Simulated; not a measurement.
# Br8Ca6O, a composed functional: a self-consistent calculation at fixed positions

Program: an electronic-structure code (development build), plane waves with its own PAW datasets. The system is an isolated atom, molecule or cluster in a periodic box.

## Input

Lengths are in Å, energies in eV and positions fractional. Keys for the starting density, mixing and convergence are left out.

```yaml
crystal:
  lattice:
    - [15.749277, 0.0, 0.0]
    - [0.0, 15.749277, 0.0]
    - [0.0, 0.0, 15.749277]
  atoms:
    - { symbol: Br, position: [0.355940424, 0.355940424, 0.355940424] }
    - { symbol: Br, position: [0.355940424, 0.355940424, 0.644059576] }
    - { symbol: Br, position: [0.355940424, 0.644059576, 0.355940424] }
    - { symbol: Ca, position: [0.355940424, 0.5, 0.5] }
    - { symbol: Br, position: [0.355940424, 0.644059576, 0.644059576] }
    - { symbol: Br, position: [0.644059576, 0.355940424, 0.355940424] }
    - { symbol: Ca, position: [0.5, 0.355940424, 0.5] }
    - { symbol: Br, position: [0.644059576, 0.355940424, 0.644059576] }
    - { symbol: Ca, position: [0.5, 0.5, 0.355940424] }
    - { symbol: Br, position: [0.644059576, 0.644059576, 0.355940424] }
    - { symbol: Ca, position: [0.644059576, 0.5, 0.5] }
    - { symbol: Ca, position: [0.5, 0.644059576, 0.5] }
    - { symbol: Ca, position: [0.5, 0.5, 0.644059576] }
    - { symbol: Br, position: [0.644059576, 0.644059576, 0.644059576] }
    - { symbol: O, position: [0.5, 0.5, 0.5] }
kpoints:
  mp_grid: { grid: [1, 1, 1], shift: [0.0, 0.0, 0.0] }
magnetization:
  spin_polarized: false
scf:
  occupations: { method: gaussian, width: 0.1494 }
  lower_state_search: "off"
hamiltonian:
  pseudopotentials: { kind: paw }
  xc: { exchange: { pbe: 0.17, slater: 0.83 }, correlation: lda }
basis:
  ecutwfc: 420
```

## Result

- Free energy: -33006.4281 eV per cell, -2200.4285 eV per atom (its zero depends on the PAW datasets)
- Energy extrapolated to zero smearing: -33006.3113 eV per cell
- Valence electrons: 122
- k-points at the start of the run: 1
- Spin: not polarised

Electrons near each atom are the smooth valence density's integral over a sphere (radii in Å: Br 1.40, Ca 1.40, O 0.95). The spheres may overlap, only waves up to 11 Å⁻¹ are summed, and the values aren't ionic charges.

| Atom | Electrons |
|---|---|
| Br 1 | 6.00 |
| Br 2 | 6.00 |
| Br 3 | 6.00 |
| Ca 4 | 8.52 |
| Br 5 | 6.00 |
| Br 6 | 6.00 |
| Ca 7 | 8.52 |
| Br 8 | 6.00 |
| Ca 9 | 8.52 |
| Br 10 | 6.00 |
| Ca 11 | 8.52 |
| Ca 12 | 8.52 |
| Ca 13 | 8.52 |
| Br 14 | 6.00 |
| O 15 | 5.71 |

Long-wave Fourier components of the smooth valence density, as its integral over the cell times exp(-iG·r), in electrons:

| h k l | d, Å | Re | Im |
|---|---|---|---|
| 0 0 1 | 15.749 | -90.0 | 0.00 |
| 0 1 0 | 15.749 | -90.0 | 0.00 |
| 1 0 0 | 15.749 | -90.0 | 0.00 |
| 0 1 1 | 11.136 | 67.9 | 0.00 |
| 0 1 -1 | 11.136 | 67.9 | 0.00 |
| 1 0 1 | 11.136 | 67.9 | 0.00 |
| 1 0 -1 | 11.136 | 67.9 | 0.00 |
| 1 1 0 | 11.136 | 67.9 | 0.00 |
| 1 -1 0 | 11.136 | 67.9 | 0.00 |
| 1 1 1 | 9.093 | -51.8 | 0.00 |
| 1 1 -1 | 9.093 | -51.8 | 0.00 |
| 1 -1 1 | 9.093 | -51.8 | 0.00 |
| 1 -1 -1 | 9.093 | -51.8 | 0.00 |
| 0 0 2 | 7.875 | 24.8 | 0.00 |

This state isn't known to be the ground state.
